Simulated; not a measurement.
# Nd4Rh8Ge8, PBE: a self-consistent calculation at fixed positions

Program: an electronic-structure code (development build), plane waves with its own PAW datasets. The cell is a slab in vacuum. It was generated, and needn't be a real material.

## Input

Lengths are in Å, energies in eV and positions fractional. Keys for the starting density, mixing and convergence are left out.

```yaml
crystal:
  lattice:
    - [6.344323, 0.0, 0.0]
    - [2.855782, 5.044342, 0.0]
    - [0.0, 0.0, 24.599074]
  atoms:
    - { symbol: Nd, position: [0.006249, 0.375059, 0.089358] }
    - { symbol: Nd, position: [0.996761, 0.860728, 0.209325] }
    - { symbol: Nd, position: [0.989097, 0.363992, 0.338787] }
    - { symbol: Nd, position: [0.994681, 0.867859, 0.463935] }
    - { symbol: Rh, position: [0.491728, 0.864661, 0.030435] }
    - { symbol: Rh, position: [0.489613, 0.397551, 0.148835] }
    - { symbol: Rh, position: [0.506198, 0.886277, 0.270965] }
    - { symbol: Rh, position: [0.488422, 0.38206, 0.394774] }
    - { symbol: Rh, position: [0.499084, 0.367592, 0.031739] }
    - { symbol: Rh, position: [0.507677, 0.869293, 0.152132] }
    - { symbol: Rh, position: [0.496051, 0.365662, 0.271759] }
    - { symbol: Rh, position: [0.511146, 0.846707, 0.397973] }
    - { symbol: Ge, position: [0.253907, 0.739896, 0.089492] }
    - { symbol: Ge, position: [0.258, 0.220829, 0.214065] }
    - { symbol: Ge, position: [0.245548, 0.75002, 0.337202] }
    - { symbol: Ge, position: [0.250125, 0.237405, 0.455047] }
    - { symbol: Ge, position: [0.781454, 0.979887, 0.092643] }
    - { symbol: Ge, position: [0.753644, 0.475947, 0.214816] }
    - { symbol: Ge, position: [0.74736, 0.999702, 0.336782] }
    - { symbol: Ge, position: [0.743271, 0.49754, 0.461977] }
kpoints:
  mp_grid: { grid: [3, 4, 1], shift: [0.5, 0.0, 0.0] }
magnetization:
  spin_polarized: false
scf:
  occupations: { method: fermi_dirac }
  lower_state_search: "off"
hamiltonian:
  pseudopotentials: { kind: paw }
  xc: pbe
basis:
  ecutwfc: 420
```

## Result

- Free energy: -114909.4441 eV per cell, -5745.4722 eV per atom (its zero depends on the PAW datasets)
- Energy extrapolated to zero smearing: -114908.0000 eV per cell
- Valence electrons: 304
- k-points at the start of the run: 7
- Spin: not polarised

Electrons near each atom are the smooth valence density's integral over a sphere (radii in Å: Nd 1.40, Rh 1.40, Ge 1.40). The spheres may overlap, only waves up to 11 Å⁻¹ are summed, and the values aren't ionic charges.

| Atom | Electrons |
|---|---|
| Nd 1 | 11.44 |
| Nd 2 | 11.48 |
| Nd 3 | 11.47 |
| Nd 4 | 11.44 |
| Rh 5 | 16.03 |
| Rh 6 | 16.32 |
| Rh 7 | 16.38 |
| Rh 8 | 16.34 |
| Rh 9 | 16.09 |
| Rh 10 | 16.31 |
| Rh 11 | 16.33 |
| Rh 12 | 16.33 |
| Ge 13 | 13.38 |
| Ge 14 | 13.33 |
| Ge 15 | 13.15 |
| Ge 16 | 12.89 |
| Ge 17 | 13.08 |
| Ge 18 | 13.18 |
| Ge 19 | 13.17 |
| Ge 20 | 12.91 |

Long-wave Fourier components of the smooth valence density, as its integral over the cell times exp(-iG·r), in electrons:

| h k l | d, Å | Re | Im |
|---|---|---|---|
| 0 0 1 | 24.599 | 4.17 | -196 |
| 0 0 2 | 12.300 | -4.92 | -2.78 |
| 0 0 3 | 8.200 | 0.65 | -65.7 |
| 0 0 4 | 6.150 | -6.71 | -0.51 |
| 1 0 0 | 5.521 | -73.3 | -0.27 |
| 1 0 1 | 5.387 | -20.6 | 45.2 |
| 1 0 -1 | 5.387 | -20.8 | -50.3 |
| 1 1 0 | 5.218 | 2.49 | -1.19 |
| 1 1 1 | 5.104 | 7.31 | 4.83 |
| 1 1 -1 | 5.104 | 5.34 | 7.75 |
| 0 1 0 | 5.044 | -1.20 | 2.88 |
| 1 0 2 | 5.037 | 2.48 | -0.74 |
| 1 0 -2 | 5.037 | 3.99 | -2.01 |
| 0 1 1 | 4.941 | 5.80 | 5.12 |

This state isn't known to be the ground state.
